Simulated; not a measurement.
# Zn2B8Os6, PBE: a self-consistent calculation at fixed positions

Program: an electronic-structure code (development build), plane waves with its own PAW datasets. The cell is a known structure type with other elements put in, then strained and with its atoms displaced. It was generated, and needn't be a real material.

## Input

Lengths are in Å, energies in eV and positions fractional. Keys for the starting density, mixing and convergence are left out.

```yaml
crystal:
  lattice:
    - [2.960624, -0.107028, 0.081045]
    - [1.698185, -5.951394, 0.120471]
    - [-0.271506, 0.131568, -9.895065]
  atoms:
    - { symbol: Zn, position: [0.526731, 0.983106, 0.994855] }
    - { symbol: Zn, position: [0.483236, 0.004406, 0.516388] }
    - { symbol: B, position: [0.125106, 0.704951, 0.886059] }
    - { symbol: B, position: [0.864023, 0.322808, 0.397484] }
    - { symbol: B, position: [0.847623, 0.301896, 0.099952] }
    - { symbol: B, position: [0.170225, 0.700837, 0.605693] }
    - { symbol: B, position: [0.347976, 0.27294, 0.746079] }
    - { symbol: B, position: [0.614724, 0.74115, 0.245102] }
    - { symbol: Os, position: [0.023891, 0.980556, 0.754559] }
    - { symbol: Os, position: [0.974877, 0.028952, 0.243796] }
    - { symbol: B, position: [0.695896, 0.681232, 0.74124] }
    - { symbol: B, position: [0.352821, 0.312503, 0.245062] }
    - { symbol: Os, position: [0.201657, 0.615047, 0.388309] }
    - { symbol: Os, position: [0.844217, 0.371582, 0.900992] }
    - { symbol: Os, position: [0.824155, 0.392173, 0.613102] }
    - { symbol: Os, position: [0.153437, 0.603946, 0.100351] }
kpoints:
  mp_grid: { grid: [6, 3, 2], shift: [0.5, 0.0, 0.5] }
magnetization:
  spin_polarized: false
scf:
  occupations: { method: fermi_dirac }
  lower_state_search: "off"
hamiltonian:
  pseudopotentials: { kind: paw }
  xc: pbe
basis:
  ecutwfc: 420
```

## Result

- Free energy: -76191.5282 eV per cell, -4761.9705 eV per atom (its zero depends on the PAW datasets)
- Energy extrapolated to zero smearing: -76191.4113 eV per cell
- Valence electrons: 144
- k-points at the start of the run: 18
- Spin: not polarised

Electrons near each atom are the smooth valence density's integral over a sphere (radii in Å: Zn 1.40, B 1.15, Os 1.40). The spheres may overlap, only waves up to 11 Å⁻¹ are summed, and the values aren't ionic charges.

| Atom | Electrons |
|---|---|
| Zn 1 | 11.39 |
| Zn 2 | 11.26 |
| B 3 | 2.99 |
| B 4 | 2.98 |
| B 5 | 3.16 |
| B 6 | 3.04 |
| B 7 | 3.48 |
| B 8 | 3.30 |
| Os 9 | 15.28 |
| Os 10 | 15.22 |
| B 11 | 3.15 |
| B 12 | 3.10 |
| Os 13 | 15.20 |
| Os 14 | 15.26 |
| Os 15 | 15.41 |
| Os 16 | 15.26 |

Long-wave Fourier components of the smooth valence density, as its integral over the cell times exp(-iG·r), in electrons:

| h k l | d, Å | Re | Im |
|---|---|---|---|
| 0 0 1 | 9.882 | 2.47 | 1.78 |
| 0 1 0 | 5.885 | 1.57 | -0.93 |
| 0 1 -1 | 5.110 | -11.4 | -2.49 |
| 0 1 1 | 5.004 | 12.7 | 1.42 |
| 0 0 2 | 4.941 | 0.10 | -2.38 |
| 0 1 -2 | 3.829 | -9.46 | 0.86 |
| 0 1 2 | 3.740 | -10.1 | 0.65 |
| 0 0 3 | 3.294 | 2.69 | 3.25 |
| 0 2 0 | 2.942 | 30.0 | 1.01 |
| 1 1 0 | 2.913 | 8.21 | -1.07 |
| 0 1 -3 | 2.904 | -23.3 | -3.08 |
| 0 1 3 | 2.845 | 13.9 | 5.51 |
| 1 1 -1 | 2.839 | -19.7 | 3.42 |
| 0 2 -1 | 2.839 | 22.3 | 2.30 |

This state isn't known to be the ground state.
